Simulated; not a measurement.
# Te4Au2I2, PBE: a self-consistent calculation at fixed positions

Program: an electronic-structure code (development build), plane waves with its own PAW datasets. The cell is strained, with displaced atoms. It was generated, and needn't be a real material.

## Input

Lengths are in Å, energies in eV and positions fractional. Keys for the starting density, mixing and convergence are left out.

```yaml
crystal:
  lattice:
    - [4.056738, -0.028633, 0.033032]
    - [-0.088801, 12.64166, 0.154302]
    - [0.038611, 0.058156, 4.768627]
  atoms:
    - { symbol: Te, position: [0.520241, 0.075629, 0.184793] }
    - { symbol: Te, position: [0.489513, 0.428816, 0.204693] }
    - { symbol: Te, position: [0.49892, 0.912822, 0.767299] }
    - { symbol: Te, position: [0.473883, 0.58164, 0.823721] }
    - { symbol: Au, position: [0.005148, 0.007611, 0.49789] }
    - { symbol: Au, position: [0.971932, 0.498957, 0.50554] }
    - { symbol: I, position: [0.000553, 0.244289, 0.724427] }
    - { symbol: I, position: [0.992096, 0.745442, 0.280954] }
kpoints:
  mp_grid: { grid: [5, 2, 4], shift: [0.0, 0.5, 0.5] }
magnetization:
  spin_polarized: false
scf:
  occupations: { method: cold, width: 0.098 }
  lower_state_search: "off"
hamiltonian:
  pseudopotentials: { kind: paw }
  xc: pbe
basis:
  ecutwfc: 420
```

## Result

- Free energy: -69244.6923 eV per cell, -8655.5865 eV per atom (its zero depends on the PAW datasets)
- Energy extrapolated to zero smearing: -69244.6901 eV per cell
- Valence electrons: 136
- k-points at the start of the run: 20
- Spin: not polarised

Electrons near each atom are the smooth valence density's integral over a sphere (radii in Å: Te 1.40, Au 1.40, I 1.40). The spheres may overlap, only waves up to 11 Å⁻¹ are summed, and the values aren't ionic charges.

| Atom | Electrons |
|---|---|
| Te 1 | 14.04 |
| Te 2 | 14.14 |
| Te 3 | 14.02 |
| Te 4 | 14.07 |
| Au 5 | 17.97 |
| Au 6 | 17.92 |
| I 7 | 15.05 |
| I 8 | 15.05 |

Long-wave Fourier components of the smooth valence density, as its integral over the cell times exp(-iG·r), in electrons:

| h k l | d, Å | Re | Im |
|---|---|---|---|
| 0 1 0 | 12.638 | -0.36 | 0.86 |
| 0 2 0 | 6.319 | 33.9 | -3.30 |
| 0 0 1 | 4.767 | -20.2 | 0.55 |
| 0 1 1 | 4.497 | 1.89 | 1.59 |
| 0 1 -1 | 4.425 | -6.58 | -1.51 |
| 0 3 0 | 4.213 | -2.62 | -1.97 |
| 1 0 0 | 4.056 | 7.75 | 1.38 |
| 1 -1 0 | 3.878 | -0.03 | 2.62 |
| 0 2 1 | 3.851 | -17.1 | -5.11 |
| 1 1 0 | 3.846 | 1.18 | -1.56 |
| 0 2 -1 | 3.761 | -14.6 | -0.75 |
| 1 -2 0 | 3.436 | -19.4 | 3.46 |
| 1 2 0 | 3.391 | -18.9 | -1.90 |
| 0 3 1 | 3.196 | -57.7 | -1.54 |

This state isn't known to be the ground state.
